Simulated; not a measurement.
# Cl8Pt4, PBE: a self-consistent calculation at fixed positions

Program: an electronic-structure code (development build), plane waves with its own PAW datasets. The cell is a known structure type with other elements put in, then strained and with its atoms displaced. It was generated, and needn't be a real material.

## Input

Lengths are in Å, energies in eV and positions fractional. Keys for the starting density, mixing and convergence are left out.

```yaml
crystal:
  lattice:
    - [7.110936, -0.056933, -0.042318]
    - [0.137898, 6.814819, -0.181958]
    - [-2.072056, -0.608188, 6.508088]
  atoms:
    - { symbol: Cl, position: [0.302341, 0.247799, 0.1854] }
    - { symbol: Cl, position: [0.713702, 0.799179, 0.810294] }
    - { symbol: Pt, position: [0.108365, 0.231633, 0.404676] }
    - { symbol: Pt, position: [0.918401, 0.761168, 0.620812] }
    - { symbol: Cl, position: [0.840559, 0.268015, 0.095651] }
    - { symbol: Cl, position: [0.167864, 0.731974, 0.899159] }
    - { symbol: Cl, position: [0.33532, 0.192538, 0.668735] }
    - { symbol: Cl, position: [0.598894, 0.781657, 0.277909] }
    - { symbol: Cl, position: [0.879882, 0.262214, 0.607541] }
    - { symbol: Cl, position: [0.070713, 0.738682, 0.403506] }
    - { symbol: Pt, position: [0.48847, 0.515867, 0.258571] }
    - { symbol: Pt, position: [0.51216, 0.47875, 0.69902] }
kpoints:
  mp_grid: { grid: [3, 3, 3], shift: [0.5, 0.5, 0.5] }
magnetization:
  spin_polarized: false
scf:
  occupations: { method: fermi_dirac, width: 0.0717 }
  lower_state_search: "off"
hamiltonian:
  pseudopotentials: { kind: paw }
  xc: pbe
basis:
  ecutwfc: 420
```

## Result

- Free energy: -58726.5071 eV per cell, -4893.8756 eV per atom (its zero depends on the PAW datasets)
- Energy extrapolated to zero smearing: -58726.3775 eV per cell
- Valence electrons: 128
- k-points at the start of the run: 14
- Spin: not polarised

Electrons near each atom are the smooth valence density's integral over a sphere (radii in Å: Cl 1.28, Pt 1.40). The spheres may overlap, only waves up to 11 Å⁻¹ are summed, and the values aren't ionic charges.

| Atom | Electrons |
|---|---|
| Cl 1 | 6.37 |
| Cl 2 | 6.27 |
| Pt 3 | 17.12 |
| Pt 4 | 17.25 |
| Cl 5 | 6.13 |
| Cl 6 | 6.24 |
| Cl 7 | 6.55 |
| Cl 8 | 6.64 |
| Cl 9 | 6.11 |
| Cl 10 | 6.37 |
| Pt 11 | 17.31 |
| Pt 12 | 16.64 |

Long-wave Fourier components of the smooth valence density, as its integral over the cell times exp(-iG·r), in electrons:

| h k l | d, Å | Re | Im |
|---|---|---|---|
| 0 1 0 | 6.767 | -26.0 | -0.55 |
| 1 0 0 | 6.765 | -0.59 | -2.20 |
| 0 0 1 | 6.477 | -29.7 | 1.08 |
| 1 0 -1 | 5.622 | -1.88 | -2.50 |
| 0 1 -1 | 4.994 | 17.3 | 0.40 |
| 1 -1 0 | 4.848 | 45.4 | -1.56 |
| 1 1 0 | 4.724 | 9.42 | 1.20 |
| 1 1 -1 | 4.516 | 25.3 | 0.71 |
| 0 1 1 | 4.417 | -11.8 | 5.17 |
| 1 -1 -1 | 4.155 | -38.8 | 5.41 |
| 1 0 1 | 4.091 | -25.1 | 7.19 |
| 1 -1 1 | 3.655 | 0.40 | 1.65 |
| 2 0 -1 | 3.468 | -5.06 | 4.32 |
| 0 2 0 | 3.384 | -29.5 | 0.88 |

This state isn't known to be the ground state.
